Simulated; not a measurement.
# Sr2B4Rh4, PBE: a self-consistent calculation at fixed positions

Program: an electronic-structure code (development build), plane waves with its own PAW datasets. The cell is a known structure type with other elements put in, then strained and with its atoms displaced. It was generated, and needn't be a real material.

## Input

Lengths are in Å, energies in eV and positions fractional. Keys for the starting density, mixing and convergence are left out.

```yaml
crystal:
  lattice:
    - [0.08124, 4.735154, 3.003837]
    - [-0.029028, -4.695383, 2.941782]
    - [5.377109, 0.042981, -2.926363]
  atoms:
    - { symbol: Sr, position: [0.030073, 0.983721, 0.010248] }
    - { symbol: Sr, position: [0.730424, 0.19068, 0.517202] }
    - { symbol: B, position: [0.311126, 0.715441, 0.015375] }
    - { symbol: B, position: [0.651858, 0.334491, 0.023623] }
    - { symbol: B, position: [0.39304, 0.590259, 0.530996] }
    - { symbol: B, position: [0.06531, 0.968255, 0.511556] }
    - { symbol: Rh, position: [0.339277, 0.373998, 0.750775] }
    - { symbol: Rh, position: [0.625027, 0.645386, 0.287252] }
    - { symbol: Rh, position: [0.430699, 0.926855, 0.818361] }
    - { symbol: Rh, position: [0.074424, 0.604624, 0.24856] }
kpoints:
  mp_grid: { grid: [4, 4, 4], shift: [0.0, 0.0, 0.0] }
magnetization:
  spin_polarized: false
scf:
  occupations: { method: fermi_dirac }
  lower_state_search: "off"
hamiltonian:
  pseudopotentials: { kind: paw }
  xc: pbe
basis:
  ecutwfc: 420
```

## Result

- Free energy: -33326.9086 eV per cell, -3332.6909 eV per atom (its zero depends on the PAW datasets)
- Energy extrapolated to zero smearing: -33326.8643 eV per cell
- Valence electrons: 100
- k-points at the start of the run: 36
- Spin: not polarised

Electrons near each atom are the smooth valence density's integral over a sphere (radii in Å: Sr 1.40, B 1.15, Rh 1.40). The spheres may overlap, only waves up to 11 Å⁻¹ are summed, and the values aren't ionic charges.

| Atom | Electrons |
|---|---|
| Sr 1 | 8.19 |
| Sr 2 | 8.21 |
| B 3 | 2.99 |
| B 4 | 3.30 |
| B 5 | 2.97 |
| B 6 | 2.97 |
| Rh 7 | 16.76 |
| Rh 8 | 16.59 |
| Rh 9 | 16.89 |
| Rh 10 | 16.58 |

Long-wave Fourier components of the smooth valence density, as its integral over the cell times exp(-iG·r), in electrons:

| h k l | d, Å | Re | Im |
|---|---|---|---|
| 0 0 1 | 5.402 | 2.93 | -0.58 |
| 1 -1 0 | 4.714 | -0.47 | 2.29 |
| 1 0 0 | 4.629 | -13.2 | -10.9 |
| 0 1 0 | 4.541 | -8.58 | 11.8 |
| 1 0 -1 | 4.534 | -17.5 | 11.0 |
| 0 1 -1 | 4.533 | -14.3 | -14.7 |
| 1 -1 1 | 3.593 | -5.80 | -3.90 |
| 1 -1 -1 | 3.512 | 2.84 | -4.98 |
| 1 1 -1 | 2.972 | 1.80 | -0.98 |
| 1 0 1 | 2.972 | 16.7 | -24.7 |
| 0 1 1 | 2.925 | 25.1 | 19.4 |
| 0 1 -2 | 2.919 | 28.3 | -15.9 |
| 1 0 -2 | 2.897 | 11.2 | 22.5 |
| 2 -1 0 | 2.723 | -5.33 | -3.72 |

This state isn't known to be the ground state.
